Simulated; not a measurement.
# Ho2B4C4Pb, PBE: a self-consistent calculation at fixed positions

Program: an electronic-structure code (development build), plane waves with its own PAW datasets. The cell is a crystal's, with a point defect. It was generated, and needn't be a real material.

## Input

Lengths are in Å, energies in eV and positions fractional. Keys for the starting density, mixing and convergence are left out.

```yaml
crystal:
  lattice:
    - [5.721977, 0.041852, 0.087815]
    - [0.041852, 5.873668, 0.076607]
    - [0.058135, 0.050715, 4.161622]
  atoms:
    - { symbol: Ho, position: [0.99227, 0.995178, 0.002135] }
    - { symbol: Ho, position: [0.507552, 0.503783, 0.002028] }
    - { symbol: B, position: [0.373401, 0.854624, 0.50445] }
    - { symbol: B, position: [0.141442, 0.362489, 0.501204] }
    - { symbol: B, position: [0.63585, 0.137321, 0.496046] }
    - { symbol: B, position: [0.864098, 0.631656, 0.504566] }
    - { symbol: C, position: [0.164049, 0.662007, 0.500083] }
    - { symbol: C, position: [0.34193, 0.158618, 0.508552] }
    - { symbol: C, position: [0.846308, 0.327403, 0.503304] }
    - { symbol: C, position: [0.656943, 0.840143, 0.502712] }
    - { symbol: Pb, position: [0.530951, 0.034603, 0.975358] }
kpoints:
  mp_grid: { grid: [3, 3, 4], shift: [0.0, 0.5, 0.5] }
magnetization:
  spin_polarized: false
scf:
  occupations: { method: fermi_dirac }
  lower_state_search: "off"
hamiltonian:
  pseudopotentials: { kind: paw }
  xc: pbe
basis:
  ecutwfc: 420
```

## Result

- Free energy: -36163.2182 eV per cell, -3287.5653 eV per atom (its zero depends on the PAW datasets)
- Energy extrapolated to zero smearing: -36162.5893 eV per cell
- Valence electrons: 84
- k-points at the start of the run: 18
- Spin: not polarised

Electrons near each atom are the smooth valence density's integral over a sphere (radii in Å: Ho 1.40, B 1.15, C 1.06, Pb 1.40). The spheres may overlap, only waves up to 11 Å⁻¹ are summed, and the values aren't ionic charges.

| Atom | Electrons |
|---|---|
| Ho 1 | 19.03 |
| Ho 2 | 18.99 |
| B 3 | 3.35 |
| B 4 | 3.12 |
| B 5 | 3.53 |
| B 6 | 3.02 |
| C 7 | 3.86 |
| C 8 | 4.00 |
| C 9 | 3.88 |
| C 10 | 4.04 |
| Pb 11 | 12.70 |

Long-wave Fourier components of the smooth valence density, as its integral over the cell times exp(-iG·r), in electrons:

| h k l | d, Å | Re | Im |
|---|---|---|---|
| 0 1 0 | 5.872 | 11.4 | -1.59 |
| 1 0 0 | 5.720 | -11.4 | 3.87 |
| 0 0 1 | 4.159 | 22.2 | 1.42 |
| 1 1 0 | 4.126 | 16.8 | 4.00 |
| 1 -1 0 | 4.069 | 15.6 | 0.30 |
| 0 1 1 | 3.435 | 8.45 | 0.35 |
| 1 0 1 | 3.411 | -8.24 | 1.82 |
| 0 1 -1 | 3.355 | 7.63 | -2.20 |
| 1 0 -1 | 3.318 | -7.73 | 4.36 |
| 1 1 1 | 2.987 | 24.9 | 1.53 |
| 0 2 0 | 2.936 | 28.1 | -3.12 |
| 1 -1 1 | 2.914 | 24.5 | -2.10 |
| 1 -1 -1 | 2.904 | 24.2 | 0.77 |
| 1 1 -1 | 2.874 | 24.8 | 4.51 |

This state isn't known to be the ground state.
